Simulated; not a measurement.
# Li2O4H6, r2SCAN: a self-consistent calculation at fixed positions

Program: an electronic-structure code (development build), plane waves with its own PAW datasets. The cell is a slab in vacuum. It was generated, and needn't be a real material.

## Input

Lengths are in Å, energies in eV and positions fractional. Keys for the starting density, mixing and convergence are left out.

```yaml
crystal:
  lattice:
    - [5.688109, 0.0, 0.0]
    - [0.673632, -3.189979, 0.0]
    - [0.0, 0.0, 21.45188256]
  atoms:
    - { symbol: Li, position: [0.201016, 0.88563, 0.56577934] }
    - { symbol: Li, position: [0.582362, 0.725406, 0.4897213] }
    - { symbol: O, position: [0.206202, 0.801423, 0.47490576] }
    - { symbol: O, position: [0.561471, 0.778808, 0.58243246] }
    - { symbol: O, position: [0.043257, 0.437435, 0.60376438] }
    - { symbol: O, position: [0.722535, 0.158456, 0.45122557] }
    - { symbol: H, position: [0.183249, 0.466517, 0.47034576] }
    - { symbol: H, position: [0.594224, 0.065884, 0.58923427] }
    - { symbol: H, position: [0.249687, 0.929005, 0.39623562] }
    - { symbol: H, position: [0.84605, 0.573188, 0.59230306] }
    - { symbol: H, position: [0.722807, 0.199131, 0.41567982] }
    - { symbol: H, position: [0.927252, 0.027228, 0.45982483] }
kpoints:
  mp_grid: { grid: [3, 6, 1], shift: [0.5, 0.5, 0.0] }
magnetization:
  spin_polarized: false
scf:
  occupations: { method: fermi_dirac, width: 0.0229 }
  lower_state_search: "off"
hamiltonian:
  pseudopotentials: { kind: paw }
  xc: r2scan
efield:
  axis: 3
  dipole_correction: true
basis:
  ecutwfc: 500
```

## Result

- Free energy: -2776.7547 eV per cell, -231.3962 eV per atom (its zero depends on the PAW datasets)
- Energy extrapolated to zero smearing: -2776.7461 eV per cell
- Valence electrons: 36
- k-points at the start of the run: 9
- Spin: not polarised

Electrons near each atom are the smooth valence density's integral over a sphere (radii in Å: Li 1.40, O 0.95, H 0.66). The spheres may overlap, only waves up to 11 Å⁻¹ are summed, and the values aren't ionic charges.

| Atom | Electrons |
|---|---|
| Li 1 | 3.32 |
| Li 2 | 3.33 |
| O 3 | 5.62 |
| O 4 | 5.77 |
| O 5 | 5.53 |
| O 6 | 6.12 |
| H 7 | 0.71 |
| H 8 | 0.97 |
| H 9 | 0.44 |
| H 10 | 0.72 |
| H 11 | 1.73 |
| H 12 | 0.67 |

Long-wave Fourier components of the smooth valence density, as its integral over the cell times exp(-iG·r), in electrons:

| h k l | d, Å | Re | Im |
|---|---|---|---|
| 0 0 1 | 21.452 | -32.4 | 4.49 |
| 0 0 2 | 10.726 | 22.7 | -6.58 |
| 0 0 3 | 7.151 | -10.6 | 4.95 |
| 1 0 0 | 5.565 | -0.02 | 0.22 |
| 1 0 1 | 5.387 | 1.36 | 0.71 |
| 1 0 -1 | 5.387 | -0.43 | -1.09 |
| 0 0 4 | 5.363 | -0.17 | 0.05 |
| 1 0 2 | 4.940 | -3.17 | -1.04 |
| 1 0 -2 | 4.940 | 0.22 | 1.09 |
| 1 0 3 | 4.392 | 4.63 | 0.66 |
| 1 0 -3 | 4.392 | 0.04 | 0.21 |
| 0 0 5 | 4.290 | 6.85 | -6.63 |
| 1 0 4 | 3.862 | -4.92 | 0.01 |
| 1 0 -4 | 3.862 | 0.20 | -2.51 |

This state isn't known to be the ground state.
